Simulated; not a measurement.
# Cr4Zr2, r2SCAN: a self-consistent calculation at fixed positions

Program: an electronic-structure code (development build), plane waves with its own PAW datasets. The cell is a known structure type with other elements put in, at an estimated volume. It was generated, and needn't be a real material.

## Input

Lengths are in Å, energies in eV and positions fractional. Keys for the starting density, mixing and convergence are left out.

```yaml
crystal:
  lattice:
    - [0.0, 3.554336, 3.554336]
    - [3.554336, 0.0, 3.554336]
    - [3.554336, 3.554336, 0.0]
  atoms:
    - { symbol: Cr, position: [0.625, 0.625, 0.625] }
    - { symbol: Cr, position: [0.125, 0.625, 0.625] }
    - { symbol: Cr, position: [0.625, 0.625, 0.125] }
    - { symbol: Cr, position: [0.625, 0.125, 0.625] }
    - { symbol: Zr, position: [0.0, 0.0, 0.0] }
    - { symbol: Zr, position: [0.25, 0.25, 0.25] }
kpoints:
  mp_grid: { grid: [5, 5, 5], shift: [0.0, 0.0, 0.0] }
magnetization:
  spin_polarized: false
scf:
  occupations: { method: gaussian, width: 0.0237 }
  lower_state_search: "off"
hamiltonian:
  pseudopotentials: { kind: paw }
  xc: r2scan
basis:
  ecutwfc: 500
```

## Result

- Free energy: -21919.8514 eV per cell, -3653.3086 eV per atom (its zero depends on the PAW datasets)
- Energy extrapolated to zero smearing: -21919.8504 eV per cell
- Valence electrons: 80
- k-points at the start of the run: 10
- Spin: not polarised

Electrons near each atom are the smooth valence density's integral over a sphere (radii in Å: Cr 1.40, Zr 1.40). The spheres may overlap, only waves up to 11 Å⁻¹ are summed, and the values aren't ionic charges.

| Atom | Electrons |
|---|---|
| Cr 1 | 13.78 |
| Cr 2 | 13.78 |
| Cr 3 | 13.78 |
| Cr 4 | 13.78 |
| Zr 5 | 10.15 |
| Zr 6 | 10.15 |

Long-wave Fourier components of the smooth valence density, as its integral over the cell times exp(-iG·r), in electrons:

| h k l | d, Å | Re | Im |
|---|---|---|---|
| 0 0 1 | 4.104 | -7.77 | 7.77 |
| 0 1 0 | 4.104 | -7.77 | 7.77 |
| 1 0 0 | 4.104 | -7.77 | 7.77 |
| 1 1 1 | 4.104 | -7.77 | -7.77 |
| 0 1 -1 | 2.513 | 9.30 | 0.00 |
| 1 0 -1 | 2.513 | 9.30 | 0.00 |
| 1 1 2 | 2.513 | 9.30 | 0.00 |
| 1 2 1 | 2.513 | 9.30 | 0.00 |
| 1 -1 0 | 2.513 | 9.30 | 0.00 |
| 2 1 1 | 2.513 | 9.30 | 0.00 |
| 1 2 2 | 2.143 | 13.5 | -13.5 |
| 2 1 2 | 2.143 | 13.5 | -13.5 |
| 0 1 2 | 2.143 | 13.5 | 13.5 |
| 0 2 1 | 2.143 | 13.5 | 13.5 |

This state isn't known to be the ground state.
